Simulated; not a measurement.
# CH4, PBE: a self-consistent calculation at fixed positions

Program: an electronic-structure code (development build), plane waves with its own PAW datasets. The system is an isolated atom, molecule or cluster in a periodic box.

## Input

Lengths are in Å, energies in eV and positions fractional. Keys for the starting density, mixing and convergence are left out.

```yaml
crystal:
  lattice:
    - [12.507586, 0.0, 0.0]
    - [0.0, 12.66389, 0.0]
    - [0.0, 0.0, 12.466384]
  atoms:
    - { symbol: C, position: [0.52646003, 0.49977208, 0.522938545] }
    - { symbol: H, position: [0.562062575, 0.432532205, 0.548433068] }
    - { symbol: H, position: [0.534924782, 0.506910409, 0.439384829] }
    - { symbol: H, position: [0.554735879, 0.567467795, 0.560615171] }
    - { symbol: H, position: [0.437937425, 0.494183017, 0.536241438] }
kpoints:
  mp_grid: { grid: [1, 1, 1], shift: [0.0, 0.0, 0.0] }
magnetization:
  spin_polarized: false
scf:
  occupations: { method: fermi_dirac }
  lower_state_search: "off"
hamiltonian:
  pseudopotentials: { kind: paw }
  xc: pbe
basis:
  ecutwfc: 420
```

## Result

- Free energy: -315.4643 eV per cell, -63.0929 eV per atom (its zero depends on the PAW datasets)
- Energy extrapolated to zero smearing: -315.4643 eV per cell
- Valence electrons: 8
- k-points at the start of the run: 1
- Spin: not polarised

Electrons near each atom are the smooth valence density's integral over a sphere (radii in Å: C 1.06, H 0.66). The spheres may overlap, only waves up to 11 Å⁻¹ are summed, and the values aren't ionic charges.

| Atom | Electrons |
|---|---|
| C 1 | 4.76 |
| H 2 | 0.97 |
| H 3 | 0.92 |
| H 4 | 0.94 |
| H 5 | 0.83 |

Long-wave Fourier components of the smooth valence density, as its integral over the cell times exp(-iG·r), in electrons:

| h k l | d, Å | Re | Im |
|---|---|---|---|
| 0 1 0 | 12.664 | -7.62 | 0.00 |
| 1 0 0 | 12.508 | -7.51 | 1.18 |
| 0 0 1 | 12.466 | -7.53 | 1.07 |
| 1 1 0 | 8.899 | 7.15 | -1.10 |
| 1 -1 0 | 8.899 | 7.16 | -1.09 |
| 0 1 1 | 8.884 | 7.18 | -0.98 |
| 0 1 -1 | 8.884 | 7.18 | 1.00 |
| 1 0 1 | 8.830 | 6.92 | -2.09 |
| 1 0 -1 | 8.830 | 7.23 | -0.11 |
| 1 1 1 | 7.243 | -6.60 | 1.93 |
| 1 1 -1 | 7.243 | -6.88 | 0.11 |
| 1 -1 1 | 7.243 | -6.61 | 1.94 |
| 1 -1 -1 | 7.243 | -6.87 | 0.10 |
| 0 2 0 | 6.332 | 6.59 | 0.00 |

This state isn't known to be the ground state.
